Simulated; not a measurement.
# In4Ca2Au2, r2SCAN: a self-consistent calculation at fixed positions

Program: an electronic-structure code (development build), plane waves with its own PAW datasets. The cell is a crystal's, with a point defect. It was generated, and needn't be a real material.

## Input

Lengths are in Å, energies in eV and positions fractional. Keys for the starting density, mixing and convergence are left out.

```yaml
crystal:
  lattice:
    - [4.662866, -0.118934, -0.021534]
    - [2.47149, -5.538428, 0.039151]
    - [0.035847, 0.070566, -7.962506]
  atoms:
    - { symbol: In, position: [0.379142, 0.281616, 0.969674] }
    - { symbol: Ca, position: [0.635368, 0.727121, 0.436179] }
    - { symbol: In, position: [0.609858, 0.759413, 0.042268] }
    - { symbol: In, position: [0.377601, 0.265223, 0.559384] }
    - { symbol: Au, position: [0.776809, 0.435218, 0.745862] }
    - { symbol: Au, position: [0.223421, 0.534878, 0.236771] }
    - { symbol: Ca, position: [0.110144, 0.840781, 0.750029] }
    - { symbol: In, position: [0.954513, 0.165883, 0.2415] }
kpoints:
  mp_grid: { grid: [4, 4, 3], shift: [0.0, 0.5, 0.0] }
magnetization:
  spin_polarized: false
scf:
  occupations: { method: fermi_dirac }
  lower_state_search: "off"
hamiltonian:
  pseudopotentials: { kind: paw }
  xc: r2scan
basis:
  ecutwfc: 500
```

## Result

- Free energy: -52420.7611 eV per cell, -6552.5951 eV per atom (its zero depends on the PAW datasets)
- Energy extrapolated to zero smearing: -52420.7110 eV per cell
- Valence electrons: 110
- k-points at the start of the run: 24
- Spin: not polarised

Electrons near each atom are the smooth valence density's integral over a sphere (radii in Å: In 1.40, Ca 1.40, Au 1.40). The spheres may overlap, only waves up to 11 Å⁻¹ are summed, and the values aren't ionic charges.

| Atom | Electrons |
|---|---|
| In 1 | 11.52 |
| Ca 2 | 8.49 |
| In 3 | 11.45 |
| In 4 | 11.46 |
| Au 5 | 17.89 |
| Au 6 | 17.94 |
| Ca 7 | 8.37 |
| In 8 | 11.34 |

Long-wave Fourier components of the smooth valence density, as the integral over the cell of the density times exp(-iG·r), in electrons:

| h k l | d, Å | Re | Im |
|---|---|---|---|
| 0 0 1 | 7.961 | 5.42 | -2.89 |
| 0 1 0 | 5.473 | -24.9 | -8.15 |
| 0 1 -1 | 4.549 | -5.65 | 3.32 |
| 0 1 1 | 4.472 | 5.45 | 1.87 |
| 1 1 0 | 4.367 | -4.45 | -0.84 |
| 1 0 0 | 4.209 | -6.47 | -3.62 |
| 0 0 2 | 3.981 | -16.3 | -6.77 |
| 1 1 1 | 3.832 | 10.5 | 2.95 |
| 1 1 -1 | 3.826 | -12.7 | -2.24 |
| 1 0 1 | 3.746 | -16.2 | -4.33 |
| 1 0 -1 | 3.697 | 11.2 | 2.99 |
| 0 1 -2 | 3.248 | 17.4 | 0.61 |
| 0 1 2 | 3.192 | 10.7 | 3.10 |
| 1 2 0 | 2.946 | 12.6 | -5.51 |

This state isn't known to be the ground state.
